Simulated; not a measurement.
# Te2Ni2Lu7, PBE: a self-consistent calculation at fixed positions

Program: an electronic-structure code (development build), plane waves with its own PAW datasets. The cell is disordered. It was generated, and needn't be a real material.

## Input

Lengths are in Å, energies in eV and positions fractional. Keys for the starting density, mixing and convergence are left out.

```yaml
crystal:
  lattice:
    - [5.506941, 0.688421, -0.600497]
    - [-0.321194, 7.776624, 0.942936]
    - [-0.375856, 0.987786, 6.504922]
  atoms:
    - { symbol: Te, position: [0.900836, 0.568272, 0.901584] }
    - { symbol: Ni, position: [0.719959, 0.228506, 0.803973] }
    - { symbol: Ni, position: [0.008921, 0.044286, 0.373529] }
    - { symbol: Te, position: [0.860714, 0.743027, 0.496072] }
    - { symbol: Lu, position: [0.228774, 0.162595, 0.914167] }
    - { symbol: Lu, position: [0.277003, 0.776574, 0.26385] }
    - { symbol: Lu, position: [0.729056, 0.870092, 0.033996] }
    - { symbol: Lu, position: [0.364236, 0.633092, 0.768561] }
    - { symbol: Lu, position: [0.161068, 0.376253, 0.379529] }
    - { symbol: Lu, position: [0.508558, 0.013294, 0.542699] }
    - { symbol: Lu, position: [0.634261, 0.324815, 0.169739] }
kpoints:
  mp_grid: { grid: [4, 3, 3], shift: [0.5, 0.0, 0.5] }
magnetization:
  spin_polarized: false
scf:
  occupations: { method: fermi_dirac }
  lower_state_search: "off"
hamiltonian:
  pseudopotentials: { kind: paw }
  xc: pbe
basis:
  ecutwfc: 420
```

## Result

- Free energy: -128765.5065 eV per cell, -11705.9551 eV per atom (its zero depends on the PAW datasets)
- Energy extrapolated to zero smearing: -128765.3314 eV per cell
- Valence electrons: 243
- k-points at the start of the run: 18
- Spin: not polarised

Electrons near each atom are the smooth valence density's integral over a sphere (radii in Å: Te 1.40, Ni 1.38, Lu 1.40). The spheres may overlap, only waves up to 11 Å⁻¹ are summed, and the values aren't ionic charges.

| Atom | Electrons |
|---|---|
| Te 1 | 14.40 |
| Ni 2 | 17.39 |
| Ni 3 | 17.58 |
| Te 4 | 14.40 |
| Lu 5 | 22.80 |
| Lu 6 | 23.04 |
| Lu 7 | 23.02 |
| Lu 8 | 23.00 |
| Lu 9 | 22.91 |
| Lu 10 | 23.02 |
| Lu 11 | 22.99 |

Long-wave Fourier components of the smooth valence density, as the integral over the cell of the density times exp(-iG·r), in electrons:

| h k l | d, Å | Re | Im |
|---|---|---|---|
| 0 1 0 | 7.501 | 17.5 | -2.95 |
| 0 0 1 | 6.255 | 6.07 | -11.0 |
| 0 1 1 | 5.656 | -11.4 | -14.6 |
| 1 0 0 | 5.489 | -10.2 | -5.80 |
| 1 1 0 | 4.689 | -5.33 | 10.5 |
| 1 0 -1 | 4.522 | -0.09 | 41.3 |
| 0 1 -1 | 4.248 | -11.5 | -1.09 |
| 1 -1 0 | 4.208 | -12.0 | 12.1 |
| 1 -1 -1 | 4.079 | 19.0 | -8.50 |
| 1 0 1 | 3.817 | -15.4 | 5.70 |
| 1 1 1 | 3.812 | 10.3 | -20.4 |
| 0 2 0 | 3.751 | -27.6 | -0.54 |
| 0 2 1 | 3.714 | 40.5 | 4.77 |
| 1 1 -1 | 3.695 | 6.27 | 8.79 |

This state isn't known to be the ground state. Spin polarisation was switched off, and a magnetic state may lie much lower.
